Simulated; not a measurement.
# Na6Br6, PBE: a self-consistent calculation at fixed positions

Program: an electronic-structure code (development build), plane waves with its own PAW datasets. The cell is a known structure type with other elements put in, then strained and with its atoms displaced. It was generated, and needn't be a real material.

## Input

Lengths are in Å, energies in eV and positions fractional. Keys for the starting density, mixing and convergence are left out.

```yaml
crystal:
  lattice:
    - [4.188131, 0.027115, -0.103301]
    - [0.070619, 11.125854, 0.056455]
    - [-0.207137, 0.034575, 8.092007]
  atoms:
    - { symbol: Na, position: [0.587329, 0.008574, 0.574256] }
    - { symbol: Na, position: [0.929762, 0.261056, 0.324859] }
    - { symbol: Na, position: [0.012179, 0.730854, 0.297697] }
    - { symbol: Na, position: [0.471746, 0.99718, 0.041646] }
    - { symbol: Na, position: [0.019059, 0.729489, 0.826881] }
    - { symbol: Na, position: [0.001433, 0.262093, 0.78673] }
    - { symbol: Br, position: [0.539549, 0.684582, 0.5265] }
    - { symbol: Br, position: [0.474373, 0.309122, 0.072472] }
    - { symbol: Br, position: [0.013639, 0.997347, 0.305555] }
    - { symbol: Br, position: [0.946943, 0.009165, 0.839484] }
    - { symbol: Br, position: [0.526476, 0.740348, 0.067767] }
    - { symbol: Br, position: [0.50964, 0.258409, 0.594991] }
kpoints:
  mp_grid: { grid: [4, 2, 3], shift: [0.0, 0.0, 0.0] }
magnetization:
  spin_polarized: false
scf:
  occupations: { method: fermi_dirac }
  lower_state_search: "off"
hamiltonian:
  pseudopotentials: { kind: paw }
  xc: pbe
basis:
  ecutwfc: 420
```

## Result

- Free energy: -25634.9685 eV per cell, -2136.2474 eV per atom (its zero depends on the PAW datasets)
- Energy extrapolated to zero smearing: -25634.9685 eV per cell
- Valence electrons: 96
- k-points at the start of the run: 14
- Spin: not polarised

Electrons near each atom are the smooth valence density's integral over a sphere (radii in Å: Na 1.40, Br 1.40). The spheres may overlap, only waves up to 11 Å⁻¹ are summed, and the values aren't ionic charges.

| Atom | Electrons |
|---|---|
| Na 1 | 8.30 |
| Na 2 | 8.22 |
| Na 3 | 8.29 |
| Na 4 | 8.33 |
| Na 5 | 8.18 |
| Na 6 | 8.35 |
| Br 7 | 6.09 |
| Br 8 | 6.09 |
| Br 9 | 6.12 |
| Br 10 | 6.19 |
| Br 11 | 6.15 |
| Br 12 | 6.17 |

Long-wave Fourier components of the smooth valence density, as the integral over the cell of the density times exp(-iG·r), in electrons:

| h k l | d, Å | Re | Im |
|---|---|---|---|
| 0 1 0 | 11.125 | 21.3 | -0.79 |
| 0 0 1 | 8.084 | 1.34 | 0.23 |
| 0 1 1 | 6.571 | 6.30 | 4.77 |
| 0 1 -1 | 6.509 | -2.32 | 1.94 |
| 0 2 0 | 5.562 | -23.1 | -3.05 |
| 0 2 1 | 4.604 | 4.07 | 6.95 |
| 0 2 -1 | 4.561 | -0.83 | 4.54 |
| 1 0 0 | 4.184 | 5.87 | 6.80 |
| 0 0 2 | 4.042 | -4.14 | 4.16 |
| 1 1 0 | 3.933 | -1.35 | 4.09 |
| 1 -1 0 | 3.899 | -6.82 | 2.51 |
| 0 1 2 | 3.811 | 1.23 | 0.44 |
| 1 0 -1 | 3.795 | -0.02 | -6.25 |
| 0 1 -2 | 3.787 | 8.42 | 5.83 |

This state isn't known to be the ground state.
